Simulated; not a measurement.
# AuBi2O4Br, LDA: a self-consistent calculation at fixed positions

Program: an electronic-structure code (development build), plane waves with its own PAW datasets. The cell is a known structure type with other elements put in, then strained and with its atoms displaced. It was generated, and needn't be a real material.

## Input

Lengths are in Å, energies in eV and positions fractional. Keys for the starting density, mixing and convergence are left out.

```yaml
crystal:
  lattice:
    - [3.876417, 0.075206, -0.042509]
    - [0.075206, 3.8672, -0.012173]
    - [-0.099781, -0.028574, 9.099299]
  atoms:
    - { symbol: Au, position: [0.999209, 0.980888, 0.008033] }
    - { symbol: Bi, position: [0.560182, 0.492356, 0.728621] }
    - { symbol: Bi, position: [0.504093, 0.493996, 0.27316] }
    - { symbol: O, position: [0.522061, 0.995103, 0.837918] }
    - { symbol: O, position: [0.973194, 0.505269, 0.848184] }
    - { symbol: O, position: [0.522858, 0.986296, 0.177326] }
    - { symbol: O, position: [0.993768, 0.485094, 0.153662] }
    - { symbol: Br, position: [0.988545, 0.043815, 0.496165] }
kpoints:
  mp_grid: { grid: [5, 5, 2], shift: [0.5, 0.0, 0.5] }
magnetization:
  spin_polarized: false
scf:
  occupations: { method: gaussian, width: 0.0726 }
  lower_state_search: "off"
hamiltonian:
  pseudopotentials: { kind: paw }
  xc: lda
basis:
  ecutwfc: 420
```

## Result

- Free energy: -41945.3186 eV per cell, -5243.1648 eV per atom (its zero depends on the PAW datasets)
- Energy extrapolated to zero smearing: -41945.3095 eV per cell
- Valence electrons: 80
- k-points at the start of the run: 25
- Spin: not polarised

Electrons near each atom are the smooth valence density's integral over a sphere (radii in Å: Au 1.40, Bi 1.40, O 0.95, Br 1.40). The spheres may overlap, only waves up to 11 Å⁻¹ are summed, and the values aren't ionic charges.

| Atom | Electrons |
|---|---|
| Au 1 | 17.50 |
| Bi 2 | 13.04 |
| Bi 3 | 12.89 |
| O 4 | 5.56 |
| O 5 | 5.63 |
| O 6 | 5.61 |
| O 7 | 5.54 |
| Br 8 | 6.05 |

Long-wave Fourier components of the smooth valence density, as its integral over the cell times exp(-iG·r), in electrons:

| h k l | d, Å | Re | Im |
|---|---|---|---|
| 0 0 1 | 9.098 | 20.0 | -1.33 |
| 0 0 2 | 4.549 | -10.2 | -0.45 |
| 1 0 0 | 3.873 | -0.83 | 6.63 |
| 0 1 0 | 3.865 | -1.60 | -0.03 |
| 1 0 -1 | 3.592 | 16.5 | 0.55 |
| 0 1 -1 | 3.564 | 11.4 | 3.81 |
| 0 1 1 | 3.550 | 11.2 | 1.82 |
| 1 0 1 | 3.536 | 9.37 | 0.56 |
| 0 0 3 | 3.033 | -2.10 | -0.65 |
| 1 0 -2 | 2.981 | 30.3 | -1.84 |
| 0 1 -2 | 2.954 | 27.3 | 1.83 |
| 0 1 2 | 2.937 | 26.8 | 0.24 |
| 1 0 2 | 2.918 | 29.8 | -5.29 |
| 1 1 0 | 2.791 | 10.5 | -1.81 |

This state isn't known to be the ground state.
